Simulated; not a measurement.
# AsTlSr2, r2SCAN: a self-consistent calculation at fixed positions

Program: an electronic-structure code (development build), plane waves with its own PAW datasets. The cell is a known structure type with other elements put in, then strained and with its atoms displaced. It was generated, and needn't be a real material.

## Input

Lengths are in Å, energies in eV and positions fractional. Keys for the starting density, mixing and convergence are left out.

```yaml
crystal:
  lattice:
    - [2.079515, 3.747815, 0.132844]
    - [-2.238185, 3.839423, 0.011824]
    - [-1.980796, 1.451479, 7.561491]
  atoms:
    - { symbol: As, position: [0.469627, 0.11861, 0.464176] }
    - { symbol: Tl, position: [0.023701, 0.036686, 0.965201] }
    - { symbol: Sr, position: [0.256862, 0.474417, 0.707162] }
    - { symbol: Sr, position: [0.823944, 0.373719, 0.308655] }
kpoints:
  mp_grid: { grid: [5, 5, 3], shift: [0.5, 0.0, 0.5] }
magnetization:
  spin_polarized: false
scf:
  occupations: { method: cold, width: 0.0309 }
  lower_state_search: "off"
hamiltonian:
  pseudopotentials: { kind: paw }
  xc: r2scan
basis:
  ecutwfc: 500
```

## Result

- Free energy: -23433.9056 eV per cell, -5858.4764 eV per atom (its zero depends on the PAW datasets)
- Energy extrapolated to zero smearing: -23433.9057 eV per cell
- Valence electrons: 48
- k-points at the start of the run: 38
- Spin: not polarised

Electrons near each atom are the smooth valence density's integral over a sphere (radii in Å: As 1.40, Tl 1.40, Sr 1.40). The spheres may overlap, only waves up to 11 Å⁻¹ are summed, and the values aren't ionic charges.

| Atom | Electrons |
|---|---|
| As 1 | 14.45 |
| Tl 2 | 11.32 |
| Sr 3 | 8.15 |
| Sr 4 | 8.31 |

Long-wave Fourier components of the smooth valence density, as its integral over the cell times exp(-iG·r), in electrons:

| h k l | d, Å | Re | Im |
|---|---|---|---|
| 0 0 1 | 7.585 | -7.80 | -0.37 |
| 0 0 2 | 3.792 | 9.00 | 9.71 |
| 0 1 1 | 3.748 | -1.71 | 5.81 |
| 1 1 0 | 3.714 | -0.92 | 3.25 |
| 1 0 0 | 3.670 | -0.84 | -4.01 |
| 0 1 0 | 3.653 | 6.89 | -14.7 |
| 1 1 1 | 3.638 | 8.04 | -6.92 |
| 1 0 -1 | 3.433 | 7.91 | -1.07 |
| 1 0 1 | 3.188 | 25.1 | 2.33 |
| 0 1 2 | 3.128 | 25.6 | 1.76 |
| 1 1 -1 | 3.098 | 21.6 | -9.15 |
| 1 1 2 | 2.970 | 1.39 | 2.05 |
| 0 1 -1 | 2.969 | 5.14 | 8.03 |
| 1 0 -2 | 2.771 | -0.54 | -1.60 |

This state isn't known to be the ground state.
